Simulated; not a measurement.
# Dy4Cr4In2, PBE: a self-consistent calculation at fixed positions

Program: an electronic-structure code (development build), plane waves with its own PAW datasets. The cell is a known structure type with other elements put in, at an estimated volume. It was generated, and needn't be a real material.

## Input

Lengths are in Å, energies in eV and positions fractional. Keys for the starting density, mixing and convergence are left out.

```yaml
crystal:
  lattice:
    - [0.0, 5.76338456, 0.0]
    - [5.00750728, -2.88169228, 0.0]
    - [1.8759509, 0.0, -7.70714916]
  atoms:
    - { symbol: Dy, position: [0.49104, 0.70288, 0.64786] }
    - { symbol: Dy, position: [0.78816, 0.29712, 0.85214] }
    - { symbol: Dy, position: [0.50896, 0.29712, 0.35214] }
    - { symbol: Dy, position: [0.21184, 0.70288, 0.14786] }
    - { symbol: Cr, position: [0.2688, 0.26626, 0.99699] }
    - { symbol: Cr, position: [0.00254, 0.73374, 0.50301] }
    - { symbol: Cr, position: [0.7312, 0.73374, 0.00301] }
    - { symbol: Cr, position: [0.99746, 0.26626, 0.49699] }
    - { symbol: In, position: [0.1345, 0.0, 0.75] }
    - { symbol: In, position: [0.8655, 0.0, 0.25] }
kpoints:
  mp_grid: { grid: [4, 4, 3], shift: [0.0, 0.0, 0.0] }
magnetization:
  spin_polarized: true
scf:
  occupations: { method: cold, width: 0.0226 }
hamiltonian:
  pseudopotentials: { kind: paw }
  xc: pbe
basis:
  ecutwfc: 420
```

## Result

- Free energy: -67125.3479 eV per cell, -6712.5348 eV per atom (its zero depends on the PAW datasets)
- Energy extrapolated to zero smearing: -67125.3486 eV per cell
- Valence electrons: 162
- k-points at the start of the run: 26 (the crystal's symmetry wasn't imposed)
- Spin: collinear
- Total spin moment of the cell: about 0.0 μB

Electrons near each atom are the smooth valence density's integral over a sphere (radii in Å: Dy 1.40, Cr 1.40, In 1.40). The spheres may overlap, only waves up to 11 Å⁻¹ are summed, and the values aren't ionic charges. The spin moments are the program's own, from other spheres that don't overlap.

| Atom | Electrons | Spin moment, μB |
|---|---|---|
| Dy 1 | 17.83 | 4.69 |
| Dy 2 | 17.83 | 4.69 |
| Dy 3 | 17.83 | -4.69 |
| Dy 4 | 17.83 | -4.69 |
| Cr 5 | 13.27 | 3.05 |
| Cr 6 | 13.27 | 3.05 |
| Cr 7 | 13.27 | -3.05 |
| Cr 8 | 13.27 | -3.05 |
| In 9 | 11.78 | -0.01 |
| In 10 | 11.78 | 0.01 |

Long-wave Fourier components of the smooth valence density, as its integral over the cell times exp(-iG·r), in electrons:

| h k l | d, Å | Re | Im |
|---|---|---|---|
| 1 0 0 | 4.959 | 9.94 | 0.00 |
| 1 -1 0 | 4.959 | 9.94 | 0.00 |
| 0 1 0 | 4.865 | -3.16 | 0.00 |
| 1 0 1 | 4.420 | -10.2 | 0.00 |
| 1 -1 -1 | 4.420 | 10.2 | 0.00 |
| 1 0 -1 | 3.959 | 4.85 | 0.00 |
| 1 -1 1 | 3.959 | -4.85 | 0.00 |
| 0 0 2 | 3.854 | 8.29 | 0.00 |
| 0 1 2 | 3.443 | 35.4 | 0.00 |
| 1 0 2 | 3.238 | -13.1 | 0.00 |
| 1 -1 -2 | 3.238 | -13.1 | 0.00 |
| 2 -1 0 | 2.882 | -15.6 | 0.00 |
| 1 0 -2 | 2.879 | 35.1 | 0.00 |
| 1 -1 2 | 2.879 | 35.1 | 0.00 |

This state isn't known to be the ground state. An open f shell has many self-consistent states, and a run often ends in a higher one.
